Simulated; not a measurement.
# I2N2Ca3, PBE: a self-consistent calculation at fixed positions

Program: an electronic-structure code (development build), plane waves with its own PAW datasets. The cell is a crystal's, with a point defect. It was generated, and needn't be a real material.

## Input

Lengths are in Å, energies in eV and positions fractional. Keys for the starting density, mixing and convergence are left out.

```yaml
crystal:
  lattice:
    - [1.977191, 3.40038, -0.011933]
    - [-1.876119, 3.342026, -0.00821]
    - [-0.021298, -0.066535, 21.820121]
  atoms:
    - { symbol: I, position: [0.328588, 0.334464, 0.749701] }
    - { symbol: I, position: [0.659623, 0.671178, 0.253993] }
    - { symbol: "N", position: [0.011894, 0.004288, 0.998375] }
    - { symbol: "N", position: [0.997823, 0.993459, 0.501518] }
    - { symbol: Ca, position: [0.314608, 0.336574, 0.080141] }
    - { symbol: Ca, position: [0.357116, 0.315788, 0.422024] }
    - { symbol: Ca, position: [0.649594, 0.669326, 0.91895] }
kpoints:
  mp_grid: { grid: [5, 5, 1], shift: [0.5, 0.0, 0.5] }
magnetization:
  spin_polarized: false
scf:
  occupations: { method: fermi_dirac }
  lower_state_search: "off"
hamiltonian:
  pseudopotentials: { kind: paw }
  xc: pbe
basis:
  ecutwfc: 420
```

## Result

- Free energy: -21241.5079 eV per cell, -3034.5011 eV per atom (its zero depends on the PAW datasets)
- Energy extrapolated to zero smearing: -21241.3766 eV per cell
- Valence electrons: 74
- k-points at the start of the run: 13
- Spin: not polarised

Electrons near each atom are the smooth valence density's integral over a sphere (radii in Å: I 1.40, N 1.02, Ca 1.40). The spheres may overlap, only waves up to 11 Å⁻¹ are summed, and the values aren't ionic charges.

| Atom | Electrons |
|---|---|
| I 1 | 14.91 |
| I 2 | 15.00 |
| N 3 | 4.42 |
| N 4 | 4.21 |
| Ca 5 | 8.28 |
| Ca 6 | 8.28 |
| Ca 7 | 8.28 |

Long-wave Fourier components of the smooth valence density, as its integral over the cell times exp(-iG·r), in electrons:

| h k l | d, Å | Re | Im |
|---|---|---|---|
| 0 0 1 | 21.820 | 8.01 | -4.43 |
| 0 0 2 | 10.910 | -7.53 | 8.43 |
| 0 0 3 | 7.273 | 1.49 | -8.10 |
| 0 0 4 | 5.455 | 28.3 | 5.76 |
| 0 0 5 | 4.364 | -7.29 | -4.44 |
| 0 0 6 | 3.637 | -34.5 | 3.02 |
| 1 0 0 | 3.389 | -13.5 | -6.06 |
| 1 1 0 | 3.370 | -12.6 | 4.34 |
| 1 0 -1 | 3.351 | -13.3 | 1.06 |
| 1 0 1 | 3.346 | 10.1 | 4.90 |
| 1 1 -1 | 3.333 | 8.86 | -6.98 |
| 1 1 1 | 3.328 | -14.0 | -4.07 |
| 0 1 0 | 3.302 | -11.8 | -5.08 |
| 0 1 -1 | 3.265 | -14.1 | 3.48 |

This state isn't known to be the ground state.
